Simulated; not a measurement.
# Ge2Tl2Se8Li4, r2SCAN: a self-consistent calculation at fixed positions

Program: an electronic-structure code (development build), plane waves with its own PAW datasets. The cell is a known structure type with other elements put in, at an estimated volume. It was generated, and needn't be a real material.

## Input

Lengths are in Å, energies in eV and positions fractional. Keys for the starting density, mixing and convergence are left out.

```yaml
crystal:
  lattice:
    - [6.688741, 0.0, 0.0]
    - [0.0, 7.024632, 0.0]
    - [-0.102985, 0.0, 8.428934]
  atoms:
    - { symbol: Ge, position: [0.8108, 0.3221, 0.0222] }
    - { symbol: Ge, position: [0.3108, 0.6779, 0.5222] }
    - { symbol: Tl, position: [0.3098, 0.1776, 0.7667] }
    - { symbol: Tl, position: [0.8098, 0.8224, 0.2667] }
    - { symbol: Se, position: [0.1709, 0.3152, 0.0132] }
    - { symbol: Se, position: [0.6709, 0.6848, 0.5132] }
    - { symbol: Se, position: [0.6824, 0.1812, 0.7831] }
    - { symbol: Se, position: [0.1824, 0.8188, 0.2831] }
    - { symbol: Se, position: [0.6945, 0.648, 0.0291] }
    - { symbol: Se, position: [0.1945, 0.352, 0.5291] }
    - { symbol: Se, position: [0.6965, 0.1572, 0.2561] }
    - { symbol: Se, position: [0.1965, 0.8428, 0.7561] }
    - { symbol: Li, position: [0.307, 0.173, 0.287] }
    - { symbol: Li, position: [0.807, 0.827, 0.787] }
    - { symbol: Li, position: [0.314, 0.672, 0.995] }
    - { symbol: Li, position: [0.814, 0.328, 0.495] }
kpoints:
  mp_grid: { grid: [3, 3, 2], shift: [0.0, 0.0, 0.5] }
magnetization:
  spin_polarized: false
scf:
  occupations: { method: gaussian, width: 0.1432 }
  lower_state_search: "off"
hamiltonian:
  pseudopotentials: { kind: paw }
  xc: r2scan
basis:
  ecutwfc: 500
```

## Result

- Free energy: -76177.0596 eV per cell, -4761.0662 eV per atom (its zero depends on the PAW datasets)
- Energy extrapolated to zero smearing: -76177.0104 eV per cell
- Valence electrons: 194
- k-points at the start of the run: 6
- Spin: not polarised

Electrons near each atom are the smooth valence density's integral over a sphere (radii in Å: Ge 1.40, Tl 1.40, Se 1.40, Li 1.40). The spheres may overlap, only waves up to 11 Å⁻¹ are summed, and the values aren't ionic charges.

| Atom | Electrons |
|---|---|
| Ge 1 | 13.05 |
| Ge 2 | 13.05 |
| Tl 3 | 11.59 |
| Tl 4 | 11.59 |
| Se 5 | 15.17 |
| Se 6 | 15.17 |
| Se 7 | 15.18 |
| Se 8 | 15.18 |
| Se 9 | 15.22 |
| Se 10 | 15.22 |
| Se 11 | 15.20 |
| Se 12 | 15.20 |
| Li 13 | 2.68 |
| Li 14 | 2.68 |
| Li 15 | 2.66 |
| Li 16 | 2.66 |

Long-wave Fourier components of the smooth valence density, as its integral over the cell times exp(-iG·r), in electrons:

| h k l | d, Å | Re | Im |
|---|---|---|---|
| 0 1 0 | 7.025 | -2.07 | 0.00 |
| 0 1 1 | 5.396 | 14.6 | -26.1 |
| 0 1 -1 | 5.396 | -14.6 | -26.1 |
| 1 0 -1 | 5.271 | -13.5 | 30.8 |
| 1 0 1 | 5.208 | 30.3 | 13.7 |
| 1 1 0 | 4.844 | 4.55 | -3.23 |
| 1 -1 0 | 4.844 | -4.55 | 3.23 |
| 1 1 -1 | 4.216 | -9.58 | -9.22 |
| 1 -1 -1 | 4.216 | -9.58 | -9.22 |
| 0 0 2 | 4.215 | 4.38 | -1.25 |
| 1 1 1 | 4.184 | 2.63 | -13.1 |
| 1 -1 1 | 4.184 | 2.63 | -13.1 |
| 0 1 2 | 3.614 | -65.3 | 16.7 |
| 0 1 -2 | 3.614 | -65.3 | -16.7 |

This state isn't known to be the ground state.
